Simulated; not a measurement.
# Se2Mo, a composed functional: a self-consistent calculation at fixed positions

Program: an electronic-structure code (development build), plane waves with its own PAW datasets. The cell matches entry 1528933 of the Crystallography Open Database, at 1.024 times its volume per atom.

## Input

Lengths are in Å, energies in eV and positions fractional. Keys for the starting density, mixing and convergence are left out.

```yaml
crystal:
  lattice:
    - [3.318529, 0.0, 0.0]
    - [-1.659264, 2.873935, 0.0]
    - [-1.659264, 0.957978, 6.516091]
  atoms:
    - { symbol: Se, position: [0.7497, 0.2503, 0.249] }
    - { symbol: Mo, position: [0.3333, 0.6667, 0.0] }
    - { symbol: Se, position: [0.5833, 0.4167, 0.75] }
kpoints:
  mp_grid: { grid: [6, 6, 3], shift: [0.5, 0.5, 0.5] }
magnetization:
  spin_polarized: false
scf:
  occupations: { method: fermi_dirac, width: 0.0848 }
  lower_state_search: "off"
hamiltonian:
  pseudopotentials: { kind: paw }
  xc: { exchange: pbe, correlation: pbe }
basis:
  ecutwfc: 420
```

## Result

- Free energy: -15896.1704 eV per cell, -5298.7235 eV per atom (its zero depends on the PAW datasets)
- Energy extrapolated to zero smearing: -15896.1703 eV per cell
- Valence electrons: 46
- k-points at the start of the run: 33
- Spin: not polarised

Electrons near each atom are the smooth valence density's integral over a sphere (radii in Å: Se 1.40, Mo 1.40). The spheres may overlap, only waves up to 11 Å⁻¹ are summed, and the values aren't ionic charges.

| Atom | Electrons |
|---|---|
| Se 1 | 15.22 |
| Mo 2 | 12.87 |
| Se 3 | 15.21 |

Long-wave Fourier components of the smooth valence density, as its integral over the cell times exp(-iG·r), in electrons:

| h k l | d, Å | Re | Im |
|---|---|---|---|
| 0 0 1 | 6.516 | 12.2 | 0.00 |
| 0 0 2 | 3.258 | -14.5 | -0.14 |
| 1 0 0 | 2.843 | -12.8 | 9.45 |
| 0 1 0 | 2.843 | -12.8 | -9.45 |
| 1 -1 -1 | 2.843 | -12.8 | -9.46 |
| 0 1 1 | 2.757 | -8.64 | -2.86 |
| 1 0 -1 | 2.757 | -8.64 | 2.86 |
| 1 -1 0 | 2.757 | -8.64 | -2.86 |
| 1 0 1 | 2.477 | 1.71 | -13.4 |
| 0 1 -1 | 2.477 | 1.71 | 13.4 |
| 1 -1 -2 | 2.477 | 1.71 | 13.4 |
| 1 0 -2 | 2.316 | 4.91 | -18.2 |
| 0 1 2 | 2.316 | 4.91 | 18.2 |
| 1 -1 1 | 2.316 | 4.91 | 18.2 |

This state isn't known to be the ground state.
